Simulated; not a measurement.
# O2ErRb, a composed functional: a self-consistent calculation at fixed positions

Program: an electronic-structure code (development build), plane waves with its own PAW datasets. The cell is strained, with displaced atoms. It was generated, and needn't be a real material.

## Input

Lengths are in Å, energies in eV and positions fractional. Keys for the starting density, mixing and convergence are left out.

```yaml
crystal:
  lattice:
    - [3.468986, -0.116368, 0.042554]
    - [-1.83527, 3.092002, 0.093188]
    - [-1.688322, 1.317201, 6.454322]
  atoms:
    - { symbol: O, position: [0.332608, 0.870932, 0.648285] }
    - { symbol: O, position: [0.768711, 0.205744, 0.386597] }
    - { symbol: Er, position: [0.548351, 0.548405, 0.488296] }
    - { symbol: Rb, position: [0.015905, 0.024639, 0.967858] }
kpoints:
  mp_grid: { grid: [6, 6, 3], shift: [0.0, 0.5, 0.0] }
magnetization:
  spin_polarized: false
scf:
  occupations: { method: cold, width: 0.2946 }
hamiltonian:
  pseudopotentials: { kind: paw }
  xc: { exchange: r2scan, correlation: pbesol }
basis:
  ecutwfc: 500
```

## Result

- Free energy: -16536.2073 eV per cell, -4134.0518 eV per atom (its zero depends on the PAW datasets)
- Energy extrapolated to zero smearing: -16536.1581 eV per cell
- Valence electrons: 43
- k-points at the start of the run: 54
- Spin: not polarised

Electrons near each atom are the smooth valence density's integral over a sphere (radii in Å: O 0.95, Er 1.40, Rb 1.40). The spheres may overlap, only waves up to 11 Å⁻¹ are summed, and the values aren't ionic charges.

| Atom | Electrons |
|---|---|
| O 1 | 5.75 |
| O 2 | 5.83 |
| Er 3 | 20.49 |
| Rb 4 | 7.52 |

Long-wave Fourier components of the smooth valence density, as its integral over the cell times exp(-iG·r), in electrons:

| h k l | d, Å | Re | Im |
|---|---|---|---|
| 0 0 1 | 6.422 | -20.4 | 0.92 |
| 0 0 2 | 3.211 | 18.3 | 4.16 |
| 1 -1 -1 | 3.064 | -6.51 | 0.57 |
| 0 1 0 | 2.951 | -5.26 | 2.59 |
| 0 1 1 | 2.949 | 9.65 | -0.03 |
| 1 -1 0 | 2.936 | 9.70 | 0.88 |
| 1 0 0 | 2.913 | -11.3 | 4.40 |
| 1 0 -1 | 2.748 | 11.2 | -5.07 |
| 1 -1 -2 | 2.622 | 19.6 | -2.63 |
| 1 0 1 | 2.567 | 22.3 | -5.55 |
| 0 1 -1 | 2.475 | 17.1 | -6.04 |
| 0 1 2 | 2.473 | -3.67 | -0.17 |
| 1 -1 1 | 2.397 | -2.92 | -1.44 |
| 1 0 -2 | 2.261 | -1.17 | 3.17 |

This state isn't known to be the ground state.
